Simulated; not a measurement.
# Fe2Pt4O8, r2SCAN: a self-consistent calculation at fixed positions

Program: an electronic-structure code (development build), plane waves with its own PAW datasets. The cell is a known structure type with other elements put in, at an estimated volume. It was generated, and needn't be a real material.

## Input

Lengths are in Å, energies in eV and positions fractional. Keys for the starting density, mixing and convergence are left out.

```yaml
crystal:
  lattice:
    - [5.69534788, 0.0, 0.0]
    - [-2.64081603, 5.60160304, 0.0]
    - [-1.6658434, -1.49931544, 4.65716531]
  atoms:
    - { symbol: Fe, position: [0.75, 0.8609, 0.143] }
    - { symbol: Fe, position: [0.25, 0.1391, 0.857] }
    - { symbol: Pt, position: [0.0, 0.5, 0.5] }
    - { symbol: Pt, position: [0.5, 0.0, 0.5] }
    - { symbol: Pt, position: [0.0, 0.5, 0.0] }
    - { symbol: Pt, position: [0.5, 0.5, 0.5] }
    - { symbol: O, position: [0.598, 0.282, 0.35] }
    - { symbol: O, position: [0.402, 0.718, 0.65] }
    - { symbol: O, position: [0.336, 0.5, 0.12] }
    - { symbol: O, position: [0.664, 0.5, 0.88] }
    - { symbol: O, position: [0.163, 0.85, 0.176] }
    - { symbol: O, position: [0.837, 0.15, 0.824] }
    - { symbol: O, position: [0.127, 0.274, 0.481] }
    - { symbol: O, position: [0.873, 0.726, 0.519] }
kpoints:
  mp_grid: { grid: [4, 4, 4], shift: [0.5, 0.5, 0.0] }
magnetization:
  spin_polarized: false
scf:
  occupations: { method: fermi_dirac }
  lower_state_search: "off"
hamiltonian:
  pseudopotentials: { kind: paw }
  xc: r2scan
basis:
  ecutwfc: 500
```

## Result

- Free energy: -63646.2341 eV per cell, -4546.1596 eV per atom (its zero depends on the PAW datasets)
- Energy extrapolated to zero smearing: -63646.1057 eV per cell
- Valence electrons: 152
- k-points at the start of the run: 32
- Spin: not polarised

Electrons near each atom are the smooth valence density's integral over a sphere (radii in Å: Fe 1.40, Pt 1.40, O 0.95). The spheres may overlap, only waves up to 11 Å⁻¹ are summed, and the values aren't ionic charges.

| Atom | Electrons |
|---|---|
| Fe 1 | 14.98 |
| Fe 2 | 14.98 |
| Pt 3 | 18.37 |
| Pt 4 | 18.08 |
| Pt 5 | 18.39 |
| Pt 6 | 18.66 |
| O 7 | 5.99 |
| O 8 | 5.99 |
| O 9 | 5.92 |
| O 10 | 5.92 |
| O 11 | 5.84 |
| O 12 | 5.84 |
| O 13 | 5.85 |
| O 14 | 5.85 |

Long-wave Fourier components of the smooth valence density, as its integral over the cell times exp(-iG·r), in electrons:

| h k l | d, Å | Re | Im |
|---|---|---|---|
| 0 1 0 | 5.332 | -20.2 | 0.00 |
| 1 -1 0 | 4.938 | -4.54 | 0.00 |
| 1 0 0 | 4.679 | -1.03 | 0.00 |
| 0 0 1 | 4.657 | -15.8 | 0.00 |
| 1 0 -1 | 4.329 | 13.0 | 0.00 |
| 0 1 -1 | 4.203 | -5.64 | 0.00 |
| 1 -1 -1 | 3.691 | 6.56 | 0.00 |
| 1 -1 1 | 3.149 | 13.5 | 0.00 |
| 1 1 -1 | 3.105 | -20.5 | 0.00 |
| 0 1 1 | 3.072 | 19.3 | 0.00 |
| 1 -2 0 | 3.061 | 10.3 | 0.00 |
| 1 1 0 | 2.878 | -25.6 | 0.00 |
| 1 0 1 | 2.771 | 25.8 | 0.00 |
| 2 -1 -1 | 2.751 | -32.2 | 0.00 |

This state isn't known to be the ground state.
